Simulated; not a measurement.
# S6Zn8Na2, r2SCAN: a self-consistent calculation at fixed positions

Program: an electronic-structure code (development build), plane waves with its own PAW datasets. The cell is a known structure type with other elements put in, at an estimated volume. It was generated, and needn't be a real material.

## Input

Lengths are in Å, energies in eV and positions fractional. Keys for the starting density, mixing and convergence are left out.

```yaml
crystal:
  lattice:
    - [4.224273, 0.0, 0.0]
    - [2.112132, 3.658331, 0.0]
    - [0.0, 0.0, 22.29898]
  atoms:
    - { symbol: S, position: [0.66666, 0.66667, 0.75] }
    - { symbol: S, position: [0.33333, 0.33333, 0.25] }
    - { symbol: S, position: [0.66666, 0.66667, 0.0858] }
    - { symbol: S, position: [0.33333, 0.33333, 0.5858] }
    - { symbol: S, position: [0.66666, 0.66667, 0.4142] }
    - { symbol: S, position: [0.33333, 0.33334, 0.9142] }
    - { symbol: Zn, position: [0.66666, 0.66667, 0.61404] }
    - { symbol: Zn, position: [0.33333, 0.33333, 0.11404] }
    - { symbol: Zn, position: [0.66666, 0.66667, 0.88596] }
    - { symbol: Zn, position: [0.33333, 0.33334, 0.38596] }
    - { symbol: Zn, position: [0.66666, 0.66667, 0.19542] }
    - { symbol: Zn, position: [0.33333, 0.33333, 0.69542] }
    - { symbol: Zn, position: [0.66666, 0.66667, 0.30458] }
    - { symbol: Zn, position: [0.33333, 0.33334, 0.80458] }
    - { symbol: Na, position: [0.0, 0.0, 0.0] }
    - { symbol: Na, position: [0.0, 0.0, 0.5] }
kpoints:
  mp_grid: { grid: [5, 5, 1], shift: [0.0, 0.0, 0.0] }
magnetization:
  spin_polarized: false
scf:
  occupations: { method: fermi_dirac }
  lower_state_search: "off"
hamiltonian:
  pseudopotentials: { kind: paw }
  xc: r2scan
basis:
  ecutwfc: 500
```

## Result

- Free energy: -35020.8462 eV per cell, -2188.8029 eV per atom (its zero depends on the PAW datasets)
- Energy extrapolated to zero smearing: -35020.7056 eV per cell
- Valence electrons: 150
- k-points at the start of the run: 5
- Spin: not polarised

Electrons near each atom are the smooth valence density's integral over a sphere (radii in Å: S 1.32, Zn 1.40, Na 1.40). The spheres may overlap, only waves up to 11 Å⁻¹ are summed, and the values aren't ionic charges.

| Atom | Electrons |
|---|---|
| S 1 | 5.13 |
| S 2 | 5.13 |
| S 3 | 5.34 |
| S 4 | 5.34 |
| S 5 | 5.34 |
| S 6 | 5.34 |
| Zn 7 | 11.08 |
| Zn 8 | 11.08 |
| Zn 9 | 11.08 |
| Zn 10 | 11.08 |
| Zn 11 | 11.11 |
| Zn 12 | 11.11 |
| Zn 13 | 11.11 |
| Zn 14 | 11.11 |
| Na 15 | 8.18 |
| Na 16 | 8.18 |

Long-wave Fourier components of the smooth valence density, as its integral over the cell times exp(-iG·r), in electrons:

| h k l | d, Å | Re | Im |
|---|---|---|---|
| 0 0 2 | 11.149 | -12.9 | 0.00 |
| 0 0 4 | 5.575 | -17.4 | 0.00 |
| 0 0 6 | 3.716 | -4.47 | 0.00 |
| 1 0 0 | 3.658 | -33.2 | 0.00 |
| 0 1 0 | 3.658 | -33.2 | 0.00 |
| 1 1 0 | 3.658 | -33.2 | 0.00 |
| 1 0 1 | 3.610 | 9.24 | 0.00 |
| 1 0 -1 | 3.610 | -9.24 | 0.00 |
| 1 1 1 | 3.610 | -9.24 | 0.00 |
| 1 1 -1 | 3.610 | 9.24 | 0.00 |
| 0 1 1 | 3.610 | 9.24 | 0.00 |
| 0 1 -1 | 3.610 | -9.24 | 0.00 |
| 1 0 2 | 3.476 | 25.7 | 0.00 |
| 1 0 -2 | 3.476 | 25.7 | 0.00 |

This state isn't known to be the ground state.
